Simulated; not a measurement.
# Mn12Ir4, PBE +U: a self-consistent calculation at fixed positions

Program: an electronic-structure code (development build), plane waves with its own PAW datasets. The cell is a known structure type with other elements put in, at an estimated volume. It was generated, and needn't be a real material.

## Input

Lengths are in Å, energies in eV and positions fractional. Keys for the starting density, mixing and convergence are left out.

```yaml
crystal:
  lattice:
    - [4.9339, 0.0, 4.9339]
    - [0.0, 4.9339, 0.0]
    - [4.9339, 0.0, -4.9339]
  atoms:
    - { symbol: Mn, position: [0.375, 0.0, 0.875], spin: 4.5 }
    - { symbol: Mn, position: [0.875, 0.0, 0.375], spin: 4.5 }
    - { symbol: Mn, position: [0.25, 0.75, 0.25], spin: 4.5 }
    - { symbol: Mn, position: [0.75, 0.75, 0.75], spin: 4.5 }
    - { symbol: Mn, position: [0.125, 0.0, 0.625], spin: 4.5 }
    - { symbol: Mn, position: [0.625, 0.0, 0.125], spin: 4.5 }
    - { symbol: Mn, position: [0.25, 0.25, 0.25], spin: 4.5 }
    - { symbol: Mn, position: [0.75, 0.25, 0.75], spin: 4.5 }
    - { symbol: Mn, position: [0.375, 0.5, 0.625], spin: 4.5 }
    - { symbol: Mn, position: [0.875, 0.5, 0.125], spin: 4.5 }
    - { symbol: Mn, position: [0.125, 0.5, 0.875], spin: 4.5 }
    - { symbol: Mn, position: [0.625, 0.5, 0.375], spin: 4.5 }
    - { symbol: Ir, position: [0.0, 0.0, 0.0], spin: 1.0 }
    - { symbol: Ir, position: [0.5, 0.0, 0.5], spin: 1.0 }
    - { symbol: Ir, position: [0.0, 0.5, 0.5], spin: 1.0 }
    - { symbol: Ir, position: [0.5, 0.5, 0.0], spin: 1.0 }
kpoints:
  mp_grid: { grid: [3, 4, 3], shift: [0.5, 0.0, 0.5] }
magnetization:
  spin_polarized: true
scf:
  occupations: { method: fermi_dirac }
hamiltonian:
  pseudopotentials: { kind: paw }
  xc: pbe
  hubbard:
    projectors: all-electron-ortho-atomic
    sites:
      - { species: Ir, l: d, u_eff: 3.56 }
      - { species: Mn, l: d, u_eff: 3.41 }
basis:
  ecutwfc: 420
```

## Result

- Free energy: -94501.1230 eV per cell, -5906.3202 eV per atom (its zero depends on the PAW datasets)
- Energy extrapolated to zero smearing: -94501.0243 eV per cell
- Valence electrons: 248
- k-points at the start of the run: 19 (the crystal's symmetry wasn't imposed)
- Spin: collinear

Electrons near each atom are the smooth valence density's integral over a sphere (radii in Å: Mn 1.40, Ir 1.40). The spheres may overlap, only waves up to 11 Å⁻¹ are summed, and the values aren't ionic charges. The spin moments are the program's own, from other spheres that don't overlap.

| Atom | Electrons | Spin moment, μB |
|---|---|---|
| Mn 1 | 14.30 | 4.04 |
| Mn 2 | 14.30 | 4.04 |
| Mn 3 | 14.30 | 4.03 |
| Mn 4 | 14.30 | 4.03 |
| Mn 5 | 14.30 | -4.04 |
| Mn 6 | 14.30 | -4.04 |
| Mn 7 | 14.30 | -4.03 |
| Mn 8 | 14.30 | -4.03 |
| Mn 9 | 14.30 | 4.04 |
| Mn 10 | 14.30 | 4.04 |
| Mn 11 | 14.30 | -4.04 |
| Mn 12 | 14.30 | -4.04 |
| Ir 13 | 16.19 | 0.00 |
| Ir 14 | 16.19 | 0.00 |
| Ir 15 | 16.19 | 0.00 |
| Ir 16 | 16.19 | 0.00 |

Long-wave Fourier components of the smooth valence density, as the integral over the cell of the density times exp(-iG·r), in electrons:

| h k l | d, Å | Re | Im |
|---|---|---|---|
| 0 0 2 | 3.489 | 1.14 | 0.00 |
| 1 1 1 | 3.489 | 1.15 | 0.00 |
| 1 1 -1 | 3.489 | 1.14 | 0.00 |
| 1 -1 1 | 3.489 | 1.14 | 0.00 |
| 1 -1 -1 | 3.489 | 1.15 | 0.00 |
| 2 0 0 | 3.489 | 1.16 | 0.00 |
| 0 2 0 | 2.467 | 67.7 | 0.00 |
| 2 0 2 | 2.467 | 67.7 | 0.00 |
| 2 0 -2 | 2.467 | 67.7 | 0.00 |
| 1 0 3 | 2.207 | 65.8 | 0.00 |
| 1 0 -3 | 2.207 | -65.8 | 0.00 |
| 1 2 1 | 2.207 | 65.8 | 0.00 |
| 1 2 -1 | 2.207 | -65.8 | 0.00 |
| 1 -2 1 | 2.207 | 65.8 | 0.00 |

This state isn't known to be the ground state.
